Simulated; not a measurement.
# Sr4Ni4O8, PBE +U: a self-consistent calculation at fixed positions

Program: an electronic-structure code (development build), plane waves with its own PAW datasets. The cell matches entry 2002309 of the Crystallography Open Database, at 0.971 times its volume per atom.

## Input

Lengths are in Å, energies in eV and positions fractional. Keys for the starting density, mixing and convergence are left out.

```yaml
crystal:
  lattice:
    - [1.77270454, 8.09969048, -3.8760895]
    - [1.77270454, -8.09969048, 0.0]
    - [1.77270454, 8.09969048, 3.8760895]
  symmetry: { detect: false, time_reversal: true }
  atoms:
    - { symbol: Sr, position: [0.0405, 0.669, 0.2905] }
    - { symbol: Sr, position: [0.5405, 0.669, 0.7905] }
    - { symbol: Sr, position: [0.4595, 0.331, 0.2095] }
    - { symbol: Sr, position: [0.9595, 0.331, 0.7095] }
    - { symbol: Ni, position: [0.4055, 0.939, 0.6555], spin: 2.0 }
    - { symbol: Ni, position: [0.9055, 0.939, 0.1555], spin: 2.0 }
    - { symbol: Ni, position: [0.0945, 0.061, 0.8445], spin: -2.0 }
    - { symbol: Ni, position: [0.5945, 0.061, 0.3445], spin: -2.0 }
    - { symbol: O, position: [0.3475, 0.055, 0.5975] }
    - { symbol: O, position: [0.8475, 0.055, 0.0975] }
    - { symbol: O, position: [0.1525, 0.945, 0.9025] }
    - { symbol: O, position: [0.6525, 0.945, 0.4025] }
    - { symbol: O, position: [0.4655, 0.819, 0.7155] }
    - { symbol: O, position: [0.9655, 0.819, 0.2155] }
    - { symbol: O, position: [0.0345, 0.181, 0.7845] }
    - { symbol: O, position: [0.5345, 0.181, 0.2845] }
kpoints:
  mp_grid: { grid: [4, 5, 4], shift: [0.5, 0.5, 0.5] }
magnetization:
  spin_polarized: true
scf:
  occupations: { method: fermi_dirac, width: 0.0277 }
  lower_state_search: standard
hamiltonian:
  pseudopotentials: { kind: paw }
  xc: pbe
  hubbard:
    projectors: all-electron-ortho-atomic
    sites: [{ species: Ni, l: d, u_eff: 2.35 }]
basis:
  ecutwfc: 420
```

## Result

- Free energy: -42080.4510 eV per cell, -2630.0282 eV per atom (its zero depends on the PAW datasets)
- Energy extrapolated to zero smearing: -42080.4510 eV per cell
- Valence electrons: 160
- k-points at the start of the run: 40
- Spin: collinear, with every site's spin moment under 0.01 μB

Electrons near each atom are the smooth valence density's integral over a sphere (radii in Å: Sr 1.40, Ni 1.38, O 0.95). The spheres may overlap, only waves up to 11 Å⁻¹ are summed, and the values aren't ionic charges.

| Atom | Electrons |
|---|---|
| Sr 1 | 8.16 |
| Sr 2 | 8.16 |
| Sr 3 | 8.16 |
| Sr 4 | 8.16 |
| Ni 5 | 18.15 |
| Ni 6 | 18.15 |
| Ni 7 | 18.15 |
| Ni 8 | 18.15 |
| O 9 | 5.69 |
| O 10 | 5.69 |
| O 11 | 5.69 |
| O 12 | 5.69 |
| O 13 | 5.65 |
| O 14 | 5.65 |
| O 15 | 5.65 |
| O 16 | 5.65 |

Long-wave Fourier components of the smooth valence density, as its integral over the cell times exp(-iG·r), in electrons:

| h k l | d, Å | Re | Im |
|---|---|---|---|
| 1 -1 1 | 8.100 | 33.8 | 0.00 |
| 2 -2 2 | 4.050 | -8.53 | 0.00 |
| 0 1 -2 | 3.496 | -23.9 | 0.00 |
| 2 -1 0 | 3.496 | 23.9 | 0.00 |
| 0 1 0 | 3.463 | 68.9 | 0.00 |
| 1 0 1 | 3.463 | 68.9 | 0.00 |
| 1 -2 1 | 2.964 | 31.8 | 0.00 |
| 2 -1 2 | 2.964 | 31.8 | 0.00 |
| 1 -2 3 | 2.800 | -33.7 | 0.00 |
| 3 -2 1 | 2.800 | 33.7 | 0.00 |
| 3 -3 3 | 2.700 | -11.5 | 0.00 |
| 0 0 2 | 2.583 | -41.4 | 0.00 |
| 1 1 -1 | 2.583 | -41.4 | 0.00 |
| 1 -1 -1 | 2.583 | 41.4 | 0.00 |

This state isn't known to be the ground state.
